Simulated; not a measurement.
# Na2Fe2F6, PBE: a self-consistent calculation at fixed positions

Program: an electronic-structure code (development build), plane waves with its own PAW datasets. The cell matches entry 4341415 of the Crystallography Open Database, at 1.042 times its volume per atom.

## Input

Lengths are in Å, energies in eV and positions fractional. Keys for the starting density, mixing and convergence are left out.

```yaml
crystal:
  lattice:
    - [1.59034335, 5.17421397, 0.0]
    - [1.59034335, -5.17421397, 0.0]
    - [0.0, 0.0, -7.56083898]
  symmetry: { detect: false, time_reversal: true }
  atoms:
    - { symbol: Na, position: [0.7457, 0.2543, 0.75] }
    - { symbol: Na, position: [0.2543, 0.7457, 0.25] }
    - { symbol: Fe, position: [0.0, 0.0, 0.0], spin: 4.0 }
    - { symbol: Fe, position: [0.0, 0.0, 0.5], spin: 4.0 }
    - { symbol: F, position: [0.0842, 0.9158, 0.75] }
    - { symbol: F, position: [0.9158, 0.0842, 0.25] }
    - { symbol: F, position: [0.6278, 0.3722, 0.0563] }
    - { symbol: F, position: [0.3722, 0.6278, 0.5563] }
    - { symbol: F, position: [0.3722, 0.6278, 0.9437] }
    - { symbol: F, position: [0.6278, 0.3722, 0.4437] }
kpoints:
  mp_grid: { grid: [6, 6, 3], shift: [0.0, 0.0, 0.5] }
magnetization:
  spin_polarized: true
scf:
  occupations: { method: fermi_dirac }
  lower_state_search: standard
hamiltonian:
  pseudopotentials: { kind: paw }
  xc: pbe
basis:
  ecutwfc: 420
```

## Result

- Free energy: -16789.7578 eV per cell, -1678.9758 eV per atom (its zero depends on the PAW datasets)
- Energy extrapolated to zero smearing: -16789.6767 eV per cell
- Valence electrons: 92
- k-points at the start of the run: 56
- Spin: collinear
- Total spin moment of the cell: about 0.0 μB

Electrons near each atom are the smooth valence density's integral over a sphere (radii in Å: Na 1.40, Fe 1.40, F 0.96). The spheres may overlap, only waves up to 11 Å⁻¹ are summed, and the values aren't ionic charges. The spin moments are the program's own, from other spheres that don't overlap.

| Atom | Electrons | Spin moment, μB |
|---|---|---|
| Na 1 | 8.29 | 0.00 |
| Na 2 | 8.29 | 0.00 |
| Fe 3 | 15.29 | 3.41 |
| Fe 4 | 15.29 | -3.41 |
| F 5 | 6.73 | 0.00 |
| F 6 | 6.73 | 0.00 |
| F 7 | 6.70 | 0.08 |
| F 8 | 6.70 | -0.08 |
| F 9 | 6.70 | 0.08 |
| F 10 | 6.70 | -0.08 |

Long-wave Fourier components of the smooth valence density, as its integral over the cell times exp(-iG·r), in electrons:

| h k l | d, Å | Re | Im |
|---|---|---|---|
| 1 -1 0 | 5.174 | 17.5 | 0.00 |
| 1 -1 1 | 4.270 | 3.01 | 0.00 |
| 1 -1 -1 | 4.270 | -3.01 | 0.00 |
| 0 0 2 | 3.780 | 16.9 | 0.00 |
| 1 -1 2 | 3.053 | 30.1 | 0.00 |
| 1 -1 -2 | 3.053 | 30.1 | 0.00 |
| 0 1 0 | 3.040 | 16.5 | 0.00 |
| 1 0 0 | 3.040 | 16.5 | 0.00 |
| 0 1 1 | 2.821 | 2.34 | 0.00 |
| 0 1 -1 | 2.821 | -2.34 | 0.00 |
| 1 0 1 | 2.821 | -2.34 | 0.00 |
| 1 0 -1 | 2.821 | 2.34 | 0.00 |
| 2 -2 0 | 2.587 | 7.84 | 0.00 |
| 2 -2 1 | 2.448 | 7.27 | 0.00 |

This state isn't known to be the ground state.
